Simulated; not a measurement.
# DyBr6LiRb2, a composed functional: a self-consistent calculation at fixed positions

Program: an electronic-structure code (development build), plane waves with its own PAW datasets. The cell is disordered. It was generated, and needn't be a real material.

## Input

Lengths are in Å, energies in eV and positions fractional. Keys for the starting density, mixing and convergence are left out.

```yaml
crystal:
  lattice:
    - [6.766172, -0.600201, 0.958422]
    - [0.305282, 6.546502, 1.063933]
    - [-0.090416, -0.611645, 7.392867]
  atoms:
    - { symbol: Dy, position: [0.113971, 0.049018, 0.558411] }
    - { symbol: Br, position: [0.210684, 0.008158, 0.980495] }
    - { symbol: Br, position: [0.174634, 0.363505, 0.193151] }
    - { symbol: Li, position: [0.574974, 0.941981, 0.732909] }
    - { symbol: Br, position: [0.144282, 0.627926, 0.854207] }
    - { symbol: Br, position: [0.40628, 0.332896, 0.731763] }
    - { symbol: Br, position: [0.58647, 0.122048, 0.36505] }
    - { symbol: Br, position: [0.798481, 0.039073, 0.027405] }
    - { symbol: Rb, position: [0.843246, 0.55239, 0.52061] }
    - { symbol: Rb, position: [0.644046, 0.538605, 0.049084] }
kpoints:
  mp_grid: { grid: [3, 3, 3], shift: [0.5, 0.0, 0.0] }
magnetization:
  spin_polarized: false
scf:
  occupations: { method: fermi_dirac }
  lower_state_search: "off"
hamiltonian:
  pseudopotentials: { kind: paw }
  xc: { exchange: { slater: 0.79, b88: 0.21 }, correlation: pbe }
basis:
  ecutwfc: 420
```

## Result

- Free energy: -33009.3196 eV per cell, -3300.9320 eV per atom (its zero depends on the PAW datasets)
- Energy extrapolated to zero smearing: -33008.8333 eV per cell
- Valence electrons: 83
- k-points at the start of the run: 14
- Spin: not polarised

Electrons near each atom are the smooth valence density's integral over a sphere (radii in Å: Dy 1.40, Br 1.40, Li 1.40, Rb 1.40). The spheres may overlap, only waves up to 11 Å⁻¹ are summed, and the values aren't ionic charges.

| Atom | Electrons |
|---|---|
| Dy 1 | 17.73 |
| Br 2 | 6.01 |
| Br 3 | 6.00 |
| Li 4 | 2.37 |
| Br 5 | 5.99 |
| Br 6 | 6.05 |
| Br 7 | 5.99 |
| Br 8 | 6.00 |
| Rb 9 | 7.44 |
| Rb 10 | 7.44 |

Long-wave Fourier components of the smooth valence density, as its integral over the cell times exp(-iG·r), in electrons:

| h k l | d, Å | Re | Im |
|---|---|---|---|
| 0 0 1 | 7.327 | -3.96 | 7.97 |
| 1 0 0 | 6.795 | 10.1 | -8.90 |
| 0 1 0 | 6.616 | 10.1 | -11.7 |
| 1 0 1 | 5.360 | -0.56 | 7.26 |
| 0 1 1 | 5.122 | -14.0 | 10.1 |
| 1 -1 0 | 4.811 | 14.7 | -12.7 |
| 0 1 -1 | 4.724 | -6.14 | 2.55 |
| 1 0 -1 | 4.675 | -17.9 | 0.73 |
| 1 1 0 | 4.672 | 1.49 | -7.46 |
| 1 1 1 | 4.240 | 3.15 | 14.1 |
| 1 -1 1 | 4.093 | 1.11 | 14.4 |
| 1 -1 -1 | 3.954 | -11.6 | 5.80 |
| 1 1 -1 | 3.695 | 0.98 | 5.23 |
| 0 0 2 | 3.664 | 17.0 | -10.5 |

This state isn't known to be the ground state.
